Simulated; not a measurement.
# Bi8O8I8, a composed functional: a self-consistent calculation at fixed positions

Program: an electronic-structure code (development build), plane waves with its own PAW datasets. The cell is a crystal's, with a point defect. It was generated, and needn't be a real material.

## Input

Lengths are in Å, energies in eV and positions fractional. Keys for the starting density, mixing and convergence are left out.

```yaml
crystal:
  lattice:
    - [7.872758, 3.860197, 0.074075]
    - [-0.016335, 7.753065, 0.025456]
    - [4.010377, 0.020843, 9.423425]
  atoms:
    - { symbol: Bi, position: [0.44313, 0.039108, 0.12764] }
    - { symbol: Bi, position: [0.45412, 0.493516, 0.142375] }
    - { symbol: Bi, position: [0.944126, 0.311068, 0.119393] }
    - { symbol: Bi, position: [0.9942, 0.760365, 0.111383] }
    - { symbol: Bi, position: [0.325466, 0.335025, 0.879672] }
    - { symbol: Bi, position: [0.325443, 0.84934, 0.864989] }
    - { symbol: Bi, position: [0.792992, 0.084552, 0.824746] }
    - { symbol: Bi, position: [0.869594, 0.583108, 0.845867] }
    - { symbol: O, position: [0.032446, 0.990966, 0.001524] }
    - { symbol: O, position: [0.944824, 0.565501, 0.025764] }
    - { symbol: O, position: [0.516862, 0.265111, 0.033202] }
    - { symbol: O, position: [0.486985, 0.766867, 0.018516] }
    - { symbol: O, position: [0.25599, 0.117249, 0.001851] }
    - { symbol: O, position: [0.299777, 0.58149, 0.005282] }
    - { symbol: O, position: [0.758177, 0.35979, 0.998115] }
    - { symbol: I, position: [0.736569, 0.890246, 0.998171] }
    - { symbol: I, position: [0.206907, 0.166569, 0.661736] }
    - { symbol: I, position: [0.201386, 0.636209, 0.64881] }
    - { symbol: I, position: [0.669751, 0.417044, 0.670282] }
    - { symbol: O, position: [0.6934, 0.894135, 0.647998] }
    - { symbol: I, position: [0.060771, 0.488944, 0.328905] }
    - { symbol: I, position: [0.055669, 0.982511, 0.358406] }
    - { symbol: I, position: [0.635968, 0.182632, 0.361755] }
    - { symbol: I, position: [0.59026, 0.702966, 0.334094] }
kpoints:
  mp_grid: { grid: [3, 3, 2], shift: [0.0, 0.0, 0.0] }
magnetization:
  spin_polarized: false
scf:
  occupations: { method: fermi_dirac, width: 0.0655 }
  lower_state_search: "off"
hamiltonian:
  pseudopotentials: { kind: paw }
  xc: { exchange: r2scan, correlation: pbesol }
total_charge: -1
basis:
  ecutwfc: 500
```

## Result

- Free energy: -164238.1898 eV per cell, -6843.2579 eV per atom (its zero depends on the PAW datasets)
- Energy extrapolated to zero smearing: -164238.1542 eV per cell
- Valence electrons: 305
- k-points at the start of the run: 10
- Spin: not polarised

Electrons near each atom are the smooth valence density's integral over a sphere (radii in Å: Bi 1.40, O 0.95, I 1.40). The spheres may overlap, only waves up to 11 Å⁻¹ are summed, and the values aren't ionic charges.

| Atom | Electrons |
|---|---|
| Bi 1 | 13.28 |
| Bi 2 | 13.10 |
| Bi 3 | 12.66 |
| Bi 4 | 12.97 |
| Bi 5 | 12.71 |
| Bi 6 | 12.64 |
| Bi 7 | 12.87 |
| Bi 8 | 12.89 |
| O 9 | 5.73 |
| O 10 | 5.90 |
| O 11 | 5.96 |
| O 12 | 5.67 |
| O 13 | 5.76 |
| O 14 | 5.78 |
| O 15 | 5.66 |
| I 16 | 16.29 |
| I 17 | 15.13 |
| I 18 | 15.12 |
| I 19 | 15.16 |
| O 20 | 5.32 |
| I 21 | 15.17 |
| I 22 | 15.15 |
| I 23 | 15.13 |
| I 24 | 15.16 |

Long-wave Fourier components of the smooth valence density, as its integral over the cell times exp(-iG·r), in electrons:

| h k l | d, Å | Re | Im |
|---|---|---|---|
| 0 0 1 | 9.392 | 62.9 | -5.81 |
| 1 0 1 | 7.306 | 4.28 | 3.69 |
| 1 0 0 | 7.227 | 2.45 | 4.76 |
| 0 1 0 | 6.850 | -4.58 | -1.06 |
| 1 1 0 | 6.814 | -1.79 | 10.8 |
| 1 1 1 | 6.106 | -15.4 | 10.7 |
| 0 1 -1 | 6.092 | 0.00 | 9.25 |
| 0 1 1 | 5.107 | 10.3 | 4.86 |
| 1 1 -1 | 5.069 | -15.7 | 5.28 |
| 1 0 2 | 4.939 | -19.2 | 7.09 |
| 1 0 -1 | 4.866 | -13.2 | 5.27 |
| 0 0 2 | 4.696 | 0.64 | 0.32 |
| 1 -1 1 | 4.333 | 6.84 | 0.55 |
| 2 1 1 | 4.320 | -15.2 | -24.3 |

This state isn't known to be the ground state.
